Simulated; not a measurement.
# LaO5N3, PBE: a self-consistent calculation at fixed positions

Program: an electronic-structure code (development build), plane waves with its own PAW datasets. The cell is a crystal's, with a point defect. It was generated, and needn't be a real material.

## Input

Lengths are in Å, energies in eV and positions fractional. Keys for the starting density, mixing and convergence are left out.

```yaml
crystal:
  lattice:
    - [5.345839, 3.088245, 1.383834]
    - [-5.349467, 3.100045, 1.371442]
    - [0.008405, -6.18643, 1.373462]
  atoms:
    - { symbol: La, position: [0.285598, 0.266424, 0.294011] }
    - { symbol: O, position: [0.596298, 0.16471, 0.149213] }
    - { symbol: O, position: [0.134507, 0.555656, 0.127307] }
    - { symbol: O, position: [0.194074, 0.16996, 0.576369] }
    - { symbol: O, position: [0.633344, 0.871741, 0.87899] }
    - { symbol: O, position: [0.851568, 0.58629, 0.833593] }
    - { symbol: "N", position: [0.426725, 0.890317, 0.879743] }
    - { symbol: "N", position: [0.879626, 0.412323, 0.876506] }
    - { symbol: "N", position: [0.859823, 0.86588, 0.420186] }
kpoints:
  mp_grid: { grid: [5, 5, 5], shift: [0.5, 0.5, 0.5] }
magnetization:
  spin_polarized: false
scf:
  occupations: { method: fermi_dirac }
  lower_state_search: "off"
hamiltonian:
  pseudopotentials: { kind: paw }
  xc: pbe
basis:
  ecutwfc: 420
```

## Result

- Free energy: -10231.0997 eV per cell, -1136.7889 eV per atom (its zero depends on the PAW datasets)
- Energy extrapolated to zero smearing: -10230.9866 eV per cell
- Valence electrons: 56
- k-points at the start of the run: 63
- Spin: not polarised

Electrons near each atom are the smooth valence density's integral over a sphere (radii in Å: La 1.40, O 0.95, N 1.02). The spheres may overlap, only waves up to 11 Å⁻¹ are summed, and the values aren't ionic charges.

| Atom | Electrons |
|---|---|
| La 1 | 8.11 |
| O 2 | 6.12 |
| O 3 | 6.24 |
| O 4 | 5.56 |
| O 5 | 5.83 |
| O 6 | 5.94 |
| N 7 | 5.99 |
| N 8 | 6.38 |
| N 9 | 4.49 |

Long-wave Fourier components of the smooth valence density, as its integral over the cell times exp(-iG·r), in electrons:

| h k l | d, Å | Re | Im |
|---|---|---|---|
| 0 1 -1 | 5.361 | 4.85 | 6.38 |
| 1 0 -1 | 5.350 | 5.39 | 6.51 |
| 1 -1 0 | 5.348 | -0.97 | -1.11 |
| 1 0 0 | 3.774 | 1.03 | 0.67 |
| 0 0 1 | 3.771 | 8.18 | 0.64 |
| 0 1 0 | 3.770 | 1.09 | -2.91 |
| 1 1 -2 | 3.094 | -6.45 | 6.84 |
| 1 -2 1 | 3.092 | -8.55 | -1.58 |
| 1 -1 1 | 3.086 | -16.4 | -0.08 |
| 2 -1 -1 | 3.086 | -7.99 | 1.29 |
| 1 1 -1 | 3.086 | -19.7 | 4.36 |
| 1 -1 -1 | 3.078 | -17.7 | 4.19 |
| 0 2 -2 | 2.680 | 18.7 | 0.75 |
| 2 0 -2 | 2.675 | 18.0 | -1.68 |

This state isn't known to be the ground state.
